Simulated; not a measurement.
# F6MoNa, PBE: a self-consistent calculation at fixed positions

Program: an electronic-structure code (development build), plane waves with its own PAW datasets. The cell matches entry 1535938 of the Crystallography Open Database, at 1.018 times its volume per atom.

## Input

Lengths are in Å, energies in eV and positions fractional. Keys for the starting density, mixing and convergence are left out.

```yaml
crystal:
  lattice:
    - [0.0, 4.120783, 4.120783]
    - [4.120783, 0.0, 4.120783]
    - [4.120783, 4.120783, 0.0]
  atoms:
    - { symbol: F, position: [0.788, 0.212, 0.212] }
    - { symbol: F, position: [0.212, 0.788, 0.212] }
    - { symbol: F, position: [0.212, 0.788, 0.788] }
    - { symbol: F, position: [0.788, 0.212, 0.788] }
    - { symbol: F, position: [0.212, 0.212, 0.788] }
    - { symbol: F, position: [0.788, 0.788, 0.212] }
    - { symbol: Mo, position: [0.0, 0.0, 0.0] }
    - { symbol: Na, position: [0.5, 0.5, 0.5] }
kpoints:
  mp_grid: { grid: [4, 4, 4], shift: [0.0, 0.0, 0.0] }
magnetization:
  spin_polarized: false
scf:
  occupations: { method: fermi_dirac }
  lower_state_search: "off"
hamiltonian:
  pseudopotentials: { kind: paw }
  xc: pbe
basis:
  ecutwfc: 420
```

## Result

- Free energy: -11294.5456 eV per cell, -1411.8182 eV per atom (its zero depends on the PAW datasets)
- Energy extrapolated to zero smearing: -11294.4181 eV per cell
- Valence electrons: 65
- k-points at the start of the run: 8
- Spin: not polarised

Electrons near each atom are the smooth valence density's integral over a sphere (radii in Å: F 0.96, Mo 1.40, Na 1.40). The spheres may overlap, only waves up to 11 Å⁻¹ are summed, and the values aren't ionic charges.

| Atom | Electrons |
|---|---|
| F 1 | 6.85 |
| F 2 | 6.85 |
| F 3 | 6.85 |
| F 4 | 6.85 |
| F 5 | 6.85 |
| F 6 | 6.85 |
| Mo 7 | 16.00 |
| Na 8 | 8.26 |

Long-wave Fourier components of the smooth valence density, as its integral over the cell times exp(-iG·r), in electrons:

| h k l | d, Å | Re | Im |
|---|---|---|---|
| 0 0 1 | 4.758 | 11.8 | 0.00 |
| 0 1 0 | 4.758 | 11.8 | 0.00 |
| 1 0 0 | 4.758 | 11.8 | 0.00 |
| 1 1 1 | 4.758 | 11.8 | 0.00 |
| 0 1 1 | 4.121 | 30.7 | 0.00 |
| 1 0 1 | 4.121 | 30.7 | 0.00 |
| 1 1 0 | 4.121 | 30.7 | 0.00 |
| 1 2 1 | 2.914 | 5.51 | 0.00 |
| 2 1 1 | 2.914 | 5.51 | 0.00 |
| 0 1 -1 | 2.914 | 5.51 | 0.00 |
| 1 0 -1 | 2.914 | 5.51 | 0.00 |
| 1 1 2 | 2.914 | 5.51 | 0.00 |
| 1 -1 0 | 2.914 | 5.51 | 0.00 |
| 0 1 2 | 2.485 | -1.78 | 0.00 |

This state isn't known to be the ground state.
